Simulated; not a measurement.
# Ni2Gd2, PBE: a self-consistent calculation at fixed positions

Program: an electronic-structure code (development build), plane waves with its own PAW datasets. The cell matches entry 1523164 of the Crystallography Open Database, at 0.995 times its volume per atom.

## Input

Lengths are in Å, energies in eV and positions fractional. Keys for the starting density, mixing and convergence are left out.

```yaml
crystal:
  lattice:
    - [1.87852846, 5.15497356, 0.0]
    - [1.87852846, -5.15497356, 0.0]
    - [0.0, 0.0, -4.2341752]
  atoms:
    - { symbol: Ni, position: [0.4295, 0.5705, 0.75], spin: 2.0 }
    - { symbol: Ni, position: [0.5705, 0.4295, 0.25], spin: 2.0 }
    - { symbol: Gd, position: [0.1402, 0.8598, 0.75], spin: 7.0 }
    - { symbol: Gd, position: [0.8598, 0.1402, 0.25], spin: 7.0 }
kpoints:
  mp_grid: { grid: [5, 5, 4], shift: [0.5, 0.5, 0.5] }
magnetization:
  spin_polarized: true
scf:
  occupations: { method: fermi_dirac, width: 0.0411 }
hamiltonian:
  pseudopotentials: { kind: paw }
  xc: pbe
basis:
  ecutwfc: 420
```

## Result

- Free energy: -30345.5517 eV per cell, -7586.3879 eV per atom (its zero depends on the PAW datasets)
- Energy extrapolated to zero smearing: -30345.5410 eV per cell
- Valence electrons: 72
- k-points at the start of the run: 18
- Spin: collinear
- Total spin moment of the cell: about 14.5 μB

Electrons near each atom are the smooth valence density's integral over a sphere (radii in Å: Ni 1.38, Gd 1.40). The spheres may overlap, only waves up to 11 Å⁻¹ are summed, and the values aren't ionic charges. The spin moments are the program's own, from other spheres that don't overlap.

| Atom | Electrons | Spin moment, μB |
|---|---|---|
| Ni 1 | 17.65 | -0.02 |
| Ni 2 | 17.65 | -0.02 |
| Gd 3 | 15.74 | 6.99 |
| Gd 4 | 15.74 | 6.99 |

Long-wave Fourier components of the smooth valence density, as its integral over the cell times exp(-iG·r), in electrons:

| h k l | d, Å | Re | Im |
|---|---|---|---|
| 1 -1 0 | 5.155 | 15.1 | 0.00 |
| 0 1 0 | 3.530 | -11.4 | 0.00 |
| 1 0 0 | 3.530 | -11.4 | 0.00 |
| 1 -1 1 | 3.272 | -0.08 | 0.00 |
| 1 -1 -1 | 3.272 | 0.08 | 0.00 |
| 0 1 1 | 2.711 | -25.7 | 0.00 |
| 0 1 -1 | 2.711 | 25.7 | 0.00 |
| 1 0 1 | 2.711 | 25.7 | 0.00 |
| 1 0 -1 | 2.711 | -25.7 | 0.00 |
| 2 -2 0 | 2.578 | -21.8 | 0.00 |
| 1 -2 0 | 2.536 | -21.4 | 0.00 |
| 2 -1 0 | 2.536 | -21.4 | 0.00 |
| 2 -2 1 | 2.202 | -27.6 | 0.00 |
| 2 -2 -1 | 2.202 | 27.6 | 0.00 |

This state isn't known to be the ground state.
